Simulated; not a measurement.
# ITl2Cl6, r2SCAN: a self-consistent calculation at fixed positions

Program: an electronic-structure code (development build), plane waves with its own PAW datasets. The cell is a known structure type with other elements put in, then strained and with its atoms displaced. It was generated, and needn't be a real material.

## Input

Lengths are in Å, energies in eV and positions fractional. Keys for the starting density, mixing and convergence are left out.

```yaml
crystal:
  lattice:
    - [0.01247, 4.884761, 5.051998]
    - [5.232761, -0.051573, 5.11604]
    - [5.326183, 5.042226, -0.144995]
  atoms:
    - { symbol: I, position: [0.997115, 0.999904, 0.016032] }
    - { symbol: Tl, position: [0.247412, 0.247998, 0.256134] }
    - { symbol: Tl, position: [0.752817, 0.744268, 0.755805] }
    - { symbol: Cl, position: [0.764069, 0.216434, 0.251721] }
    - { symbol: Cl, position: [0.226666, 0.761688, 0.232568] }
    - { symbol: Cl, position: [0.237423, 0.770699, 0.762321] }
    - { symbol: Cl, position: [0.751605, 0.227944, 0.76576] }
    - { symbol: Cl, position: [0.239454, 0.234761, 0.766363] }
    - { symbol: Cl, position: [0.745149, 0.772468, 0.247597] }
kpoints:
  mp_grid: { grid: [3, 3, 3], shift: [0.0, 0.0, 0.5] }
magnetization:
  spin_polarized: false
scf:
  occupations: { method: fermi_dirac }
  lower_state_search: "off"
hamiltonian:
  pseudopotentials: { kind: paw }
  xc: r2scan
basis:
  ecutwfc: 500
```

## Result

- Free energy: -36949.9750 eV per cell, -4105.5528 eV per atom (its zero depends on the PAW datasets)
- Energy extrapolated to zero smearing: -36949.9085 eV per cell
- Valence electrons: 85
- k-points at the start of the run: 14
- Spin: not polarised

Electrons near each atom are the smooth valence density's integral over a sphere (radii in Å: I 1.40, Tl 1.40, Cl 1.28). The spheres may overlap, only waves up to 11 Å⁻¹ are summed, and the values aren't ionic charges.

| Atom | Electrons |
|---|---|
| I 1 | 15.21 |
| Tl 2 | 11.06 |
| Tl 3 | 11.06 |
| Cl 4 | 6.25 |
| Cl 5 | 6.33 |
| Cl 6 | 6.20 |
| Cl 7 | 6.21 |
| Cl 8 | 6.22 |
| Cl 9 | 6.22 |

Long-wave Fourier components of the smooth valence density, as its integral over the cell times exp(-iG·r), in electrons:

| h k l | d, Å | Re | Im |
|---|---|---|---|
| 0 0 1 | 6.084 | 16.6 | -1.32 |
| 0 1 0 | 5.941 | 18.6 | 0.06 |
| 1 1 1 | 5.856 | 17.2 | -0.92 |
| 1 0 0 | 5.834 | 16.6 | 0.37 |
| 0 1 1 | 5.272 | 4.77 | -1.38 |
| 1 1 0 | 5.153 | 4.59 | 1.01 |
| 1 0 1 | 4.985 | 4.84 | -1.63 |
| 1 0 -1 | 3.713 | 19.1 | 1.36 |
| 1 1 2 | 3.659 | 19.1 | -3.97 |
| 0 1 -1 | 3.659 | 19.2 | 2.49 |
| 1 2 1 | 3.658 | 19.3 | 0.54 |
| 1 -1 0 | 3.586 | 19.2 | 0.48 |
| 2 1 1 | 3.512 | 18.8 | -2.77 |
| 0 1 2 | 3.200 | 9.40 | -1.95 |

This state isn't known to be the ground state.
